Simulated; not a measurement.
# N2, PBE: a self-consistent calculation at fixed positions

Program: an electronic-structure code (development build), plane waves with its own PAW datasets. The system is an isolated atom, molecule or cluster in a periodic box.

## Input

Lengths are in Å, energies in eV and positions fractional. Keys for the starting density, mixing and convergence are left out.

```yaml
crystal:
  lattice:
    - [11.551524, 0.0, 0.0]
    - [0.0, 10.170481, 0.0]
    - [0.0, 0.0, 9.107412]
  atoms:
    - { symbol: "N", position: [0.507868, 0.401937, 0.782123] }
    - { symbol: "N", position: [0.475722, 0.51024, 0.843374] }
kpoints:
  mp_grid: { grid: [1, 1, 1], shift: [0.0, 0.0, 0.0] }
magnetization:
  spin_polarized: false
scf:
  occupations: { method: fermi_dirac, width: 0.0696 }
  lower_state_search: "off"
hamiltonian:
  pseudopotentials: { kind: paw }
  xc: pbe
basis:
  ecutwfc: 420
```

## Result

- Free energy: -766.4061 eV per cell, -383.2030 eV per atom (its zero depends on the PAW datasets)
- Energy extrapolated to zero smearing: -766.4061 eV per cell
- Valence electrons: 10
- k-points at the start of the run: 1
- Spin: not polarised

Electrons near each atom are the smooth valence density's integral over a sphere (radii in Å: N 1.02). The spheres may overlap, only waves up to 11 Å⁻¹ are summed, and the values aren't ionic charges.

| Atom | Electrons |
|---|---|
| N 1 | 4.88 |
| N 2 | 4.88 |

Long-wave Fourier components of the smooth valence density, as its integral over the cell times exp(-iG·r), in electrons:

| h k l | d, Å | Re | Im |
|---|---|---|---|
| 1 0 0 | 11.552 | -9.61 | -0.50 |
| 0 1 0 | 10.171 | -8.67 | -2.46 |
| 0 0 1 | 9.107 | 3.57 | 8.59 |
| 1 1 0 | 7.633 | 8.53 | 2.90 |
| 1 -1 0 | 7.633 | 8.15 | -1.86 |
| 1 0 1 | 7.152 | -3.07 | -8.62 |
| 1 0 -1 | 7.152 | -3.79 | 7.92 |
| 0 1 1 | 6.785 | -0.92 | -7.73 |
| 0 1 -1 | 6.785 | -5.59 | 7.06 |
| 1 1 1 | 5.850 | 0.53 | 7.96 |
| 1 1 -1 | 5.850 | 5.83 | -6.62 |
| 1 -1 1 | 5.850 | 4.95 | 6.96 |
| 1 -1 -1 | 5.850 | 1.19 | -6.94 |
| 2 0 0 | 5.776 | 8.56 | 0.89 |

This state isn't known to be the ground state.
